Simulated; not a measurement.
# Cu2O6V2, PBE +U: a self-consistent calculation at fixed positions

Program: an electronic-structure code (development build), plane waves with its own PAW datasets. The cell matches entry 1530636 of the Crystallography Open Database, at 0.987 times its volume per atom.

## Input

Lengths are in Å, energies in eV and positions fractional. Keys for the starting density, mixing and convergence are left out.

```yaml
crystal:
  lattice:
    - [2.47176505, 1.4270735, 4.67358708]
    - [-2.47176505, 1.4270735, 4.67358708]
    - [0.0, -2.85414701, 4.67358708]
  atoms:
    - { symbol: Cu, position: [0.14183, 0.14183, 0.14183], spin: 1.0 }
    - { symbol: Cu, position: [0.85817, 0.85817, 0.85817], spin: 1.0 }
    - { symbol: O, position: [0.44695, 0.71405, 0.0685], spin: 0.0 }
    - { symbol: O, position: [0.0685, 0.44695, 0.71405], spin: 0.0 }
    - { symbol: O, position: [0.71405, 0.0685, 0.44695], spin: 0.0 }
    - { symbol: O, position: [0.55305, 0.28595, 0.9315], spin: 0.0 }
    - { symbol: O, position: [0.9315, 0.55305, 0.28595], spin: 0.0 }
    - { symbol: O, position: [0.28595, 0.9315, 0.55305], spin: 0.0 }
    - { symbol: V, position: [0.35471, 0.35471, 0.35471], spin: 2.0 }
    - { symbol: V, position: [0.64529, 0.64529, 0.64529], spin: 2.0 }
kpoints:
  mp_grid: { grid: [5, 5, 5], shift: [0.5, 0.5, 0.5] }
magnetization:
  spin_polarized: true
scf:
  occupations: { method: fermi_dirac, width: 0.1049 }
hamiltonian:
  pseudopotentials: { kind: paw }
  xc: pbe
  hubbard:
    projectors: all-electron-ortho-atomic
    sites:
      - { species: Cu, l: d, u_eff: 1.02 }
      - { species: V, l: d, u_eff: 6.21 }
basis:
  ecutwfc: 420
```

## Result

- Free energy: -22468.7628 eV per cell, -2246.8763 eV per atom (its zero depends on the PAW datasets)
- Energy extrapolated to zero smearing: -22468.6962 eV per cell
- Valence electrons: 100
- k-points at the start of the run: 63 (the crystal's symmetry wasn't imposed)
- Spin: collinear
- Total spin moment of the cell: about 0.0 μB

Electrons near each atom are the smooth valence density's integral over a sphere (radii in Å: Cu 1.40, O 0.95, V 1.40). The spheres may overlap, only waves up to 11 Å⁻¹ are summed, and the values aren't ionic charges. The spin moments are the program's own, from other spheres that don't overlap.

| Atom | Electrons | Spin moment, μB |
|---|---|---|
| Cu 1 | 18.60 | -0.54 |
| Cu 2 | 18.60 | -0.54 |
| O 3 | 5.77 | -0.15 |
| O 4 | 5.77 | -0.15 |
| O 5 | 5.77 | -0.15 |
| O 6 | 5.77 | -0.15 |
| O 7 | 5.77 | -0.15 |
| O 8 | 5.77 | -0.15 |
| V 9 | 13.83 | 0.76 |
| V 10 | 13.83 | 0.76 |

Long-wave Fourier components of the smooth valence density, as its integral over the cell times exp(-iG·r), in electrons:

| h k l | d, Å | Re | Im |
|---|---|---|---|
| 1 1 1 | 4.674 | -6.71 | 0.00 |
| 0 1 0 | 4.095 | 5.66 | 0.00 |
| 1 0 0 | 4.095 | 5.66 | 0.00 |
| 0 0 1 | 4.095 | 5.66 | 0.00 |
| 0 1 1 | 3.654 | -13.7 | 0.00 |
| 1 0 1 | 3.654 | -13.7 | 0.00 |
| 1 1 0 | 3.654 | -13.7 | 0.00 |
| 1 2 1 | 2.712 | -36.7 | 0.00 |
| 2 1 1 | 2.712 | -36.7 | 0.00 |
| 1 1 2 | 2.712 | -36.7 | 0.00 |
| 1 -1 0 | 2.472 | 29.2 | 0.00 |
| 0 1 -1 | 2.472 | 29.2 | 0.00 |
| 1 0 -1 | 2.472 | 29.2 | 0.00 |
| 1 2 2 | 2.346 | -3.05 | 0.00 |

This state isn't known to be the ground state.
